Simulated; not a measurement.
# Ni2Si6Y2, PBEsol: a self-consistent calculation at fixed positions

Program: an electronic-structure code (development build), plane waves with its own PAW datasets. The cell is strained, with displaced atoms. It was generated, and needn't be a real material.

## Input

Lengths are in Å, energies in eV and positions fractional. Keys for the starting density, mixing and convergence are left out.

```yaml
crystal:
  lattice:
    - [-4.021544, -0.02166, -0.047563]
    - [-0.02132, -3.936832, 0.089923]
    - [0.134951, 1.729677, 10.209317]
  atoms:
    - { symbol: Ni, position: [0.487447, 0.601815, 0.217223] }
    - { symbol: Si, position: [0.999151, 0.554405, 0.127923] }
    - { symbol: "Y", position: [0.008757, 0.169223, 0.330061] }
    - { symbol: Si, position: [0.52421, 0.088808, 0.102262] }
    - { symbol: Si, position: [0.511582, 0.261454, 0.566505] }
    - { symbol: Ni, position: [0.473607, 0.409462, 0.793741] }
    - { symbol: Si, position: [0.483929, 0.712802, 0.448912] }
    - { symbol: "Y", position: [0.994898, 0.810995, 0.657224] }
    - { symbol: Si, position: [0.003258, 0.418691, 0.883932] }
    - { symbol: Si, position: [0.507178, 0.939419, 0.880179] }
kpoints:
  mp_grid: { grid: [5, 5, 2], shift: [0.0, 0.0, 0.5] }
magnetization:
  spin_polarized: false
scf:
  occupations: { method: fermi_dirac, width: 0.0614 }
  lower_state_search: "off"
hamiltonian:
  pseudopotentials: { kind: paw }
  xc: pbesol
basis:
  ecutwfc: 420
```

## Result

- Free energy: -22935.7767 eV per cell, -2293.5777 eV per atom (its zero depends on the PAW datasets)
- Energy extrapolated to zero smearing: -22935.7564 eV per cell
- Valence electrons: 82
- k-points at the start of the run: 25
- Spin: not polarised

Electrons near each atom are the smooth valence density's integral over a sphere (radii in Å: Ni 1.38, Si 1.40, Y 1.40). The spheres may overlap, only waves up to 11 Å⁻¹ are summed, and the values aren't ionic charges.

| Atom | Electrons |
|---|---|
| Ni 1 | 18.35 |
| Si 2 | 3.67 |
| Y 3 | 9.00 |
| Si 4 | 3.57 |
| Si 5 | 3.66 |
| Ni 6 | 18.50 |
| Si 7 | 3.66 |
| Y 8 | 9.03 |
| Si 9 | 3.58 |
| Si 10 | 3.79 |

Long-wave Fourier components of the smooth valence density, as its integral over the cell times exp(-iG·r), in electrons:

| h k l | d, Å | Re | Im |
|---|---|---|---|
| 0 0 1 | 10.244 | 1.80 | -0.28 |
| 0 0 2 | 5.122 | -31.4 | 1.07 |
| 1 0 0 | 4.021 | -20.3 | -3.62 |
| 0 1 0 | 3.897 | -19.8 | 0.64 |
| 0 1 -1 | 3.830 | -15.8 | -0.86 |
| 1 0 -1 | 3.774 | -11.5 | -0.24 |
| 1 0 1 | 3.712 | -9.96 | -0.85 |
| 0 1 1 | 3.479 | -0.24 | -2.01 |
| 0 0 3 | 3.415 | -11.7 | 3.63 |
| 0 1 -2 | 3.342 | 3.56 | 0.43 |
| 1 0 -2 | 3.201 | 15.7 | 5.13 |
| 1 0 2 | 3.126 | 18.7 | 1.13 |
| 0 1 2 | 2.906 | 31.1 | -1.86 |
| 1 1 0 | 2.808 | 22.1 | 2.26 |

This state isn't known to be the ground state.
